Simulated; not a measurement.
# Sn2Rb4Au7, a composed functional: a self-consistent calculation at fixed positions

Program: an electronic-structure code (development build), plane waves with its own PAW datasets. The cell is strained, with displaced atoms. It was generated, and needn't be a real material.

## Input

Lengths are in Å, energies in eV and positions fractional. Keys for the starting density, mixing and convergence are left out.

```yaml
crystal:
  lattice:
    - [6.744835, 0.118162, -0.091969]
    - [-3.270086, 5.754528, 0.024128]
    - [-3.469434, 1.842805, 9.547617]
  atoms:
    - { symbol: Sn, position: [0.477246, 0.53695, 0.355842] }
    - { symbol: Sn, position: [0.523649, 0.458892, 0.615887] }
    - { symbol: Rb, position: [0.800979, 0.209813, 0.442274] }
    - { symbol: Rb, position: [0.207394, 0.804434, 0.554444] }
    - { symbol: Au, position: [0.018685, 0.986362, 0.948246] }
    - { symbol: Au, position: [0.763583, 0.234548, 0.767954] }
    - { symbol: Au, position: [0.744335, 0.770642, 0.765345] }
    - { symbol: Au, position: [0.178468, 0.179989, 0.745352] }
    - { symbol: Au, position: [0.171816, 0.732642, 0.24946] }
    - { symbol: Au, position: [0.792731, 0.741199, 0.24952] }
    - { symbol: Au, position: [0.173244, 0.212804, 0.211319] }
    - { symbol: Rb, position: [0.654193, 0.267044, 0.036596] }
    - { symbol: Rb, position: [0.31869, 0.683766, 0.922745] }
kpoints:
  mp_grid: { grid: [3, 3, 2], shift: [0.5, 0.0, 0.0] }
magnetization:
  spin_polarized: false
scf:
  occupations: { method: fermi_dirac, width: 0.0512 }
  lower_state_search: "off"
hamiltonian:
  pseudopotentials: { kind: paw }
  xc: { exchange: { b88: 0.37, slater: 0.63 }, correlation: pbesol }
basis:
  ecutwfc: 420
```

## Result

- Free energy: -115193.6794 eV per cell, -8861.0523 eV per atom (its zero depends on the PAW datasets)
- Energy extrapolated to zero smearing: -115193.6637 eV per cell
- Valence electrons: 197
- k-points at the start of the run: 10
- Spin: not polarised

Electrons near each atom are the smooth valence density's integral over a sphere (radii in Å: Sn 1.40, Rb 1.40, Au 1.40). The spheres may overlap, only waves up to 11 Å⁻¹ are summed, and the values aren't ionic charges.

| Atom | Electrons |
|---|---|
| Sn 1 | 12.72 |
| Sn 2 | 12.62 |
| Rb 3 | 7.46 |
| Rb 4 | 7.46 |
| Au 5 | 18.04 |
| Au 6 | 17.87 |
| Au 7 | 18.01 |
| Au 8 | 17.99 |
| Au 9 | 17.83 |
| Au 10 | 18.00 |
| Au 11 | 17.76 |
| Rb 12 | 7.45 |
| Rb 13 | 7.45 |

Long-wave Fourier components of the smooth valence density, as its integral over the cell times exp(-iG·r), in electrons:

| h k l | d, Å | Re | Im |
|---|---|---|---|
| 0 0 1 | 9.506 | 6.77 | 6.27 |
| 1 0 0 | 5.766 | 18.1 | 2.21 |
| 0 1 0 | 5.701 | 5.91 | 2.19 |
| 1 -1 -1 | 5.652 | 11.7 | -4.06 |
| 1 0 -1 | 5.522 | 46.5 | 4.00 |
| 0 1 1 | 5.368 | 51.2 | 12.6 |
| 1 -1 0 | 5.292 | 48.5 | -4.58 |
| 0 0 2 | 4.753 | -61.1 | 9.83 |
| 0 1 -1 | 4.519 | -1.77 | -16.7 |
| 1 -1 -2 | 4.517 | -16.8 | -2.27 |
| 1 0 1 | 4.495 | -0.88 | -6.67 |
| 1 0 -2 | 4.165 | -3.02 | -10.2 |
| 0 1 2 | 4.057 | -8.59 | 0.41 |
| 1 -1 1 | 4.008 | -1.08 | 2.85 |

This state isn't known to be the ground state.
